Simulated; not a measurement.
# Sn4Sc2, a composed functional: a self-consistent calculation at fixed positions

Program: an electronic-structure code (development build), plane waves with its own PAW datasets. The cell is a known structure type with other elements put in, at an estimated volume. It was generated, and needn't be a real material.

## Input

Lengths are in Å, energies in eV and positions fractional. Keys for the starting density, mixing and convergence are left out.

```yaml
crystal:
  lattice:
    - [4.444048, 0.0, 0.0]
    - [0.0, 4.006914, 0.0]
    - [-1.88214, 0.0, 8.145946]
  atoms:
    - { symbol: Sn, position: [0.0491, 0.25, 0.614] }
    - { symbol: Sn, position: [0.9509, 0.75, 0.386] }
    - { symbol: Sc, position: [0.4108, 0.25, 0.2901] }
    - { symbol: Sc, position: [0.5892, 0.75, 0.7099] }
    - { symbol: Sn, position: [0.8006, 0.25, 0.0156] }
    - { symbol: Sn, position: [0.1994, 0.75, 0.9844] }
kpoints:
  mp_grid: { grid: [4, 5, 3], shift: [0.0, 0.0, 0.5] }
magnetization:
  spin_polarized: false
scf:
  occupations: { method: gaussian, width: 0.0153 }
  lower_state_search: "off"
hamiltonian:
  pseudopotentials: { kind: paw }
  xc: { exchange: { slater: 0.47, pbe: 0.53 }, correlation: lda }
basis:
  ecutwfc: 420
```

## Result

- Free energy: -28198.2056 eV per cell, -4699.7009 eV per atom (its zero depends on the PAW datasets)
- Energy extrapolated to zero smearing: -28198.2051 eV per cell
- Valence electrons: 78
- k-points at the start of the run: 21
- Spin: not polarised

Electrons near each atom are the smooth valence density's integral over a sphere (radii in Å: Sn 1.40, Sc 1.40). The spheres may overlap, only waves up to 11 Å⁻¹ are summed, and the values aren't ionic charges.

| Atom | Electrons |
|---|---|
| Sn 1 | 12.45 |
| Sn 2 | 12.45 |
| Sc 3 | 9.46 |
| Sc 4 | 9.46 |
| Sn 5 | 12.40 |
| Sn 6 | 12.40 |

Long-wave Fourier components of the smooth valence density, as the integral over the cell of the density times exp(-iG·r), in electrons:

| h k l | d, Å | Re | Im |
|---|---|---|---|
| 0 0 1 | 8.146 | 1.22 | 0.00 |
| 1 0 0 | 4.330 | 12.8 | 0.00 |
| 1 0 -1 | 4.239 | -2.95 | 0.00 |
| 0 0 2 | 4.073 | 8.94 | 0.00 |
| 0 1 1 | 3.595 | -3.43 | 0.00 |
| 0 1 -1 | 3.595 | 3.43 | 0.00 |
| 1 0 1 | 3.510 | -6.50 | 0.00 |
| 1 0 -2 | 3.369 | 16.7 | 0.00 |
| 1 1 0 | 2.941 | 3.83 | 0.00 |
| 1 -1 0 | 2.941 | -3.83 | 0.00 |
| 1 1 -1 | 2.912 | 0.82 | 0.00 |
| 1 -1 -1 | 2.912 | -0.82 | 0.00 |
| 0 1 2 | 2.856 | -12.8 | 0.00 |
| 0 1 -2 | 2.856 | 12.8 | 0.00 |

This state isn't known to be the ground state.
